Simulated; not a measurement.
# Nb2YRb, PBE: a self-consistent calculation at fixed positions

Program: an electronic-structure code (development build), plane waves with its own PAW datasets. The cell is a known structure type with other elements put in, at an estimated volume. It was generated, and needn't be a real material.

## Input

Lengths are in Å, energies in eV and positions fractional. Keys for the starting density, mixing and convergence are left out.

```yaml
crystal:
  lattice:
    - [2.062661, 3.572629, 0.0]
    - [-2.062661, 3.572629, 0.0]
    - [0.0, -2.381753, 7.529039]
  atoms:
    - { symbol: Nb, position: [0.23382, 0.23382, 0.70146] }
    - { symbol: Nb, position: [0.76618, 0.76618, 0.29854] }
    - { symbol: "Y", position: [0.5, 0.5, 0.5] }
    - { symbol: Rb, position: [0.0, 0.0, 0.0] }
kpoints:
  mp_grid: { grid: [5, 5, 3], shift: [0.0, 0.0, 0.5] }
magnetization:
  spin_polarized: false
scf:
  occupations: { method: fermi_dirac }
  lower_state_search: "off"
hamiltonian:
  pseudopotentials: { kind: paw }
  xc: pbe
basis:
  ecutwfc: 420
```

## Result

- Free energy: -16212.3697 eV per cell, -4053.0924 eV per atom (its zero depends on the PAW datasets)
- Energy extrapolated to zero smearing: -16212.2429 eV per cell
- Valence electrons: 46
- k-points at the start of the run: 24
- Spin: not polarised

Electrons near each atom are the smooth valence density's integral over a sphere (radii in Å: Nb 1.40, Y 1.40, Rb 1.40). The spheres may overlap, only waves up to 11 Å⁻¹ are summed, and the values aren't ionic charges.

| Atom | Electrons |
|---|---|
| Nb 1 | 11.23 |
| Nb 2 | 11.23 |
| Y 3 | 9.35 |
| Rb 4 | 7.57 |

Long-wave Fourier components of the smooth valence density, as its integral over the cell times exp(-iG·r), in electrons:

| h k l | d, Å | Re | Im |
|---|---|---|---|
| 0 0 1 | 7.529 | -8.90 | 0.00 |
| 0 0 2 | 3.764 | -1.77 | 0.00 |
| 0 1 0 | 3.529 | 0.30 | 0.00 |
| 1 0 0 | 3.529 | 0.30 | 0.00 |
| 1 1 -1 | 3.529 | 0.31 | 0.00 |
| 0 1 -1 | 3.406 | -4.11 | 0.00 |
| 1 0 -1 | 3.406 | -4.11 | 0.00 |
| 1 1 0 | 3.406 | -4.11 | 0.00 |
| 0 1 1 | 3.019 | 21.8 | 0.00 |
| 1 0 1 | 3.019 | 21.8 | 0.00 |
| 1 1 -2 | 3.019 | 21.8 | 0.00 |
| 0 1 -2 | 2.802 | 5.15 | 0.00 |
| 1 0 -2 | 2.802 | 5.15 | 0.00 |
| 1 1 1 | 2.802 | 5.15 | 0.00 |

This state isn't known to be the ground state.
